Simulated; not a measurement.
# Sc2Si2Au2, PBE: a self-consistent calculation at fixed positions

Program: an electronic-structure code (development build), plane waves with its own PAW datasets. The cell is a known structure type with other elements put in, at an estimated volume. It was generated, and needn't be a real material.

## Input

Lengths are in Å, energies in eV and positions fractional. Keys for the starting density, mixing and convergence are left out.

```yaml
crystal:
  lattice:
    - [2.106346, 3.648297, 0.0]
    - [-2.106346, 3.648297, 0.0]
    - [0.0, 0.0, 7.059985]
  atoms:
    - { symbol: Sc, position: [0.0, 0.0, 0.0] }
    - { symbol: Sc, position: [0.0, 0.0, 0.5] }
    - { symbol: Si, position: [0.3333, 0.3334, 0.295] }
    - { symbol: Si, position: [0.3334, 0.3333, 0.705] }
    - { symbol: Au, position: [0.6667, 0.6666, 0.222] }
    - { symbol: Au, position: [0.6666, 0.6667, 0.778] }
kpoints:
  mp_grid: { grid: [5, 5, 3], shift: [0.0, 0.0, 0.5] }
magnetization:
  spin_polarized: false
scf:
  occupations: { method: methfessel_paxton, width: 0.032 }
  lower_state_search: "off"
hamiltonian:
  pseudopotentials: { kind: paw }
  xc: pbe
basis:
  ecutwfc: 420
```

## Result

- Free energy: -31846.4131 eV per cell, -5307.7355 eV per atom (its zero depends on the PAW datasets)
- Energy extrapolated to zero smearing: -31846.4129 eV per cell
- Valence electrons: 68
- k-points at the start of the run: 24
- Spin: not polarised

Electrons near each atom are the smooth valence density's integral over a sphere (radii in Å: Sc 1.40, Si 1.40, Au 1.40). The spheres may overlap, only waves up to 11 Å⁻¹ are summed, and the values aren't ionic charges.

| Atom | Electrons |
|---|---|
| Sc 1 | 9.48 |
| Sc 2 | 9.57 |
| Si 3 | 3.54 |
| Si 4 | 3.54 |
| Au 5 | 18.10 |
| Au 6 | 18.10 |

Long-wave Fourier components of the smooth valence density, as its integral over the cell times exp(-iG·r), in electrons:

| h k l | d, Å | Re | Im |
|---|---|---|---|
| 0 0 1 | 7.060 | 4.25 | 0.00 |
| 0 1 0 | 3.648 | -0.65 | 20.6 |
| 1 0 0 | 3.648 | -0.65 | 20.6 |
| 1 1 0 | 3.648 | -0.64 | -20.6 |
| 0 0 2 | 3.530 | -13.2 | 0.00 |
| 0 1 1 | 3.241 | -1.83 | 4.45 |
| 0 1 -1 | 3.241 | -1.83 | 4.44 |
| 1 0 1 | 3.241 | -1.83 | 4.44 |
| 1 0 -1 | 3.241 | -1.83 | 4.45 |
| 1 1 1 | 3.241 | -1.83 | -4.44 |
| 1 1 -1 | 3.241 | -1.83 | -4.44 |
| 0 1 2 | 2.537 | 20.4 | -15.1 |
| 0 1 -2 | 2.537 | 20.4 | -15.1 |
| 1 0 2 | 2.537 | 20.4 | -15.1 |

This state isn't known to be the ground state.
